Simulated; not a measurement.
# Si4O2N4, r2SCAN: a self-consistent calculation at fixed positions

Program: an electronic-structure code (development build), plane waves with its own PAW datasets. The cell matches entry 1001781 of the Crystallography Open Database, at 1.032 times its volume per atom.

## Input

Lengths are in Å, energies in eV and positions fractional. Keys for the starting density, mixing and convergence are left out.

```yaml
crystal:
  lattice:
    - [4.48952778, 2.79054169, 0.0]
    - [4.48952778, -2.79054169, 0.0]
    - [0.0, 0.0, -4.92513932]
  atoms:
    - { symbol: Si, position: [0.33, 0.032, 0.729] }
    - { symbol: Si, position: [0.67, 0.968, 0.229] }
    - { symbol: Si, position: [0.968, 0.67, 0.729] }
    - { symbol: Si, position: [0.032, 0.33, 0.229] }
    - { symbol: O, position: [0.204, 0.796, 0.77] }
    - { symbol: O, position: [0.796, 0.204, 0.27] }
    - { symbol: "N", position: [0.3465, 0.0931, 0.374] }
    - { symbol: "N", position: [0.6535, 0.9069, 0.874] }
    - { symbol: "N", position: [0.9069, 0.6535, 0.374] }
    - { symbol: "N", position: [0.0931, 0.3465, 0.874] }
kpoints:
  mp_grid: { grid: [4, 4, 4], shift: [0.5, 0.5, 0.5] }
magnetization:
  spin_polarized: false
scf:
  occupations: { method: fermi_dirac }
  lower_state_search: "off"
hamiltonian:
  pseudopotentials: { kind: paw }
  xc: r2scan
basis:
  ecutwfc: 500
```

## Result

- Free energy: -5245.4344 eV per cell, -524.5434 eV per atom (its zero depends on the PAW datasets)
- Energy extrapolated to zero smearing: -5245.4344 eV per cell
- Valence electrons: 48
- k-points at the start of the run: 12
- Spin: not polarised

Electrons near each atom are the smooth valence density's integral over a sphere (radii in Å: Si 1.40, O 0.95, N 1.02). The spheres may overlap, only waves up to 11 Å⁻¹ are summed, and the values aren't ionic charges.

| Atom | Electrons |
|---|---|
| Si 1 | 5.82 |
| Si 2 | 5.82 |
| Si 3 | 5.82 |
| Si 4 | 5.82 |
| O 5 | 5.95 |
| O 6 | 5.95 |
| N 7 | 5.37 |
| N 8 | 5.37 |
| N 9 | 5.37 |
| N 10 | 5.37 |

Long-wave Fourier components of the smooth valence density, as its integral over the cell times exp(-iG·r), in electrons:

| h k l | d, Å | Re | Im |
|---|---|---|---|
| 0 1 0 | 4.740 | 7.51 | 0.00 |
| 1 0 0 | 4.740 | 7.51 | 0.00 |
| 1 1 0 | 4.489 | -10.5 | 0.00 |
| 0 1 1 | 3.415 | -9.38 | -0.55 |
| 0 1 -1 | 3.415 | 9.38 | -0.55 |
| 1 0 1 | 3.415 | 9.38 | 0.55 |
| 1 0 -1 | 3.415 | -9.38 | 0.55 |
| 1 -1 0 | 2.791 | -8.40 | 0.00 |
| 2 1 0 | 2.638 | -3.71 | 0.00 |
| 1 2 0 | 2.638 | -3.71 | 0.00 |
| 0 0 2 | 2.463 | -9.54 | 13.6 |
| 1 -1 1 | 2.428 | -2.59 | 8.07 |
| 1 -1 -1 | 2.428 | 2.59 | 8.07 |
| 0 2 0 | 2.370 | -5.85 | 0.00 |

This state isn't known to be the ground state.
